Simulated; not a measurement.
# SmCo5, PBE: a self-consistent calculation at fixed positions

Program: an electronic-structure code (development build), plane waves with its own PAW datasets. The cell is a known structure type with other elements put in, at an estimated volume. It was generated, and needn't be a real material.

## Input

Lengths are in Å, energies in eV and positions fractional. Keys for the starting density, mixing and convergence are left out.

```yaml
crystal:
  lattice:
    - [4.923781, 0.0, 0.0]
    - [-2.461891, 4.264124, 0.0]
    - [0.0, 0.0, 4.119696]
  atoms:
    - { symbol: Sm, position: [0.0, 0.0, 0.0] }
    - { symbol: Co, position: [0.3333, 0.6667, 0.0] }
    - { symbol: Co, position: [0.6666, 0.3333, 0.0] }
    - { symbol: Co, position: [0.5, 0.0, 0.5] }
    - { symbol: Co, position: [0.5, 0.5, 0.5] }
    - { symbol: Co, position: [0.0, 0.5, 0.5] }
kpoints:
  mp_grid: { grid: [4, 4, 5], shift: [0.0, 0.0, 0.0] }
magnetization:
  spin_polarized: false
scf:
  occupations: { method: methfessel_paxton, width: 0.2016 }
  lower_state_search: "off"
hamiltonian:
  pseudopotentials: { kind: paw }
  xc: pbe
basis:
  ecutwfc: 420
```

## Result

- Free energy: -33870.1118 eV per cell, -5645.0186 eV per atom (its zero depends on the PAW datasets)
- Energy extrapolated to zero smearing: -33870.1138 eV per cell
- Valence electrons: 101
- k-points at the start of the run: 21
- Spin: not polarised

Electrons near each atom are the smooth valence density's integral over a sphere (radii in Å: Sm 1.40, Co 1.39). The spheres may overlap, only waves up to 11 Å⁻¹ are summed, and the values aren't ionic charges.

| Atom | Electrons |
|---|---|
| Sm 1 | 13.74 |
| Co 2 | 16.83 |
| Co 3 | 16.83 |
| Co 4 | 16.88 |
| Co 5 | 16.87 |
| Co 6 | 16.87 |

Long-wave Fourier components of the smooth valence density, as its integral over the cell times exp(-iG·r), in electrons:

| h k l | d, Å | Re | Im |
|---|---|---|---|
| 0 1 0 | 4.264 | -17.6 | 0.00 |
| 1 0 0 | 4.264 | -17.6 | 0.00 |
| 1 -1 0 | 4.264 | -17.6 | 0.00 |
| 0 0 1 | 4.120 | -3.14 | 0.00 |
| 0 1 1 | 2.963 | 8.51 | 0.00 |
| 0 1 -1 | 2.963 | 8.51 | 0.00 |
| 1 -1 1 | 2.963 | 8.51 | 0.00 |
| 1 -1 -1 | 2.963 | 8.51 | 0.00 |
| 1 0 1 | 2.963 | 8.51 | 0.00 |
| 1 0 -1 | 2.963 | 8.51 | 0.00 |
| 1 -2 0 | 2.462 | 18.0 | 0.01 |
| 1 1 0 | 2.462 | 18.0 | 0.01 |
| 2 -1 0 | 2.462 | 18.0 | 0.01 |
| 0 2 0 | 2.132 | 25.6 | 0.00 |

This state isn't known to be the ground state.
